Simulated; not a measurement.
# BrIn, a composed functional: a self-consistent calculation at fixed positions

Program: an electronic-structure code (development build), plane waves with its own PAW datasets. The cell is a known structure type with other elements put in, then strained and with its atoms displaced. It was generated, and needn't be a real material.

## Input

Lengths are in Å, energies in eV and positions fractional. Keys for the starting density, mixing and convergence are left out.

```yaml
crystal:
  lattice:
    - [-0.021746, 3.169739, 3.152385]
    - [3.162231, -0.017694, 3.148333]
    - [3.146615, 3.15007, -0.002078]
  atoms:
    - { symbol: Br, position: [0.997232, 0.982268, 0.964838] }
    - { symbol: In, position: [0.465218, 0.548939, 0.519057] }
kpoints:
  mp_grid: { grid: [5, 5, 5], shift: [0.5, 0.5, 0.0] }
magnetization:
  spin_polarized: false
scf:
  occupations: { method: methfessel_paxton, width: 0.1724 }
  lower_state_search: "off"
hamiltonian:
  pseudopotentials: { kind: paw }
  xc:
    exchange: { pbe: { weight: 1.0, kappa: 0.811, mu: 0.1568 } }
    correlation: lyp
basis:
  ecutwfc: 420
```

## Result

- Free energy: -8291.7510 eV per cell, -4145.8755 eV per atom (its zero depends on the PAW datasets)
- Energy extrapolated to zero smearing: -8291.7510 eV per cell
- Valence electrons: 20
- k-points at the start of the run: 63
- Spin: not polarised

Electrons near each atom are the smooth valence density's integral over a sphere (radii in Å: Br 1.40, In 1.40). The spheres may overlap, only waves up to 11 Å⁻¹ are summed, and the values aren't ionic charges.

| Atom | Electrons |
|---|---|
| Br 1 | 6.08 |
| In 2 | 11.34 |

Long-wave Fourier components of the smooth valence density, as the integral over the cell of the density times exp(-iG·r), in electrons:

| h k l | d, Å | Re | Im |
|---|---|---|---|
| 1 0 0 | 3.668 | -4.68 | -1.82 |
| 0 1 0 | 3.662 | -4.51 | 3.06 |
| 0 0 1 | 3.638 | -4.92 | 1.87 |
| 1 1 1 | 3.635 | -4.94 | 3.09 |
| 1 0 1 | 3.169 | 11.0 | 1.54 |
| 0 1 1 | 3.165 | 10.2 | -2.16 |
| 1 1 0 | 3.151 | 11.0 | -0.28 |
| 1 -1 0 | 2.253 | 6.15 | 2.67 |
| 1 0 -1 | 2.235 | 6.48 | 1.57 |
| 2 1 1 | 2.235 | 6.74 | 0.52 |
| 0 1 -1 | 2.234 | 6.72 | -1.17 |
| 1 2 1 | 2.231 | 5.94 | -2.14 |
| 1 1 2 | 2.226 | 6.27 | -1.08 |
| 2 0 1 | 1.916 | -3.68 | -1.26 |

This state isn't known to be the ground state.
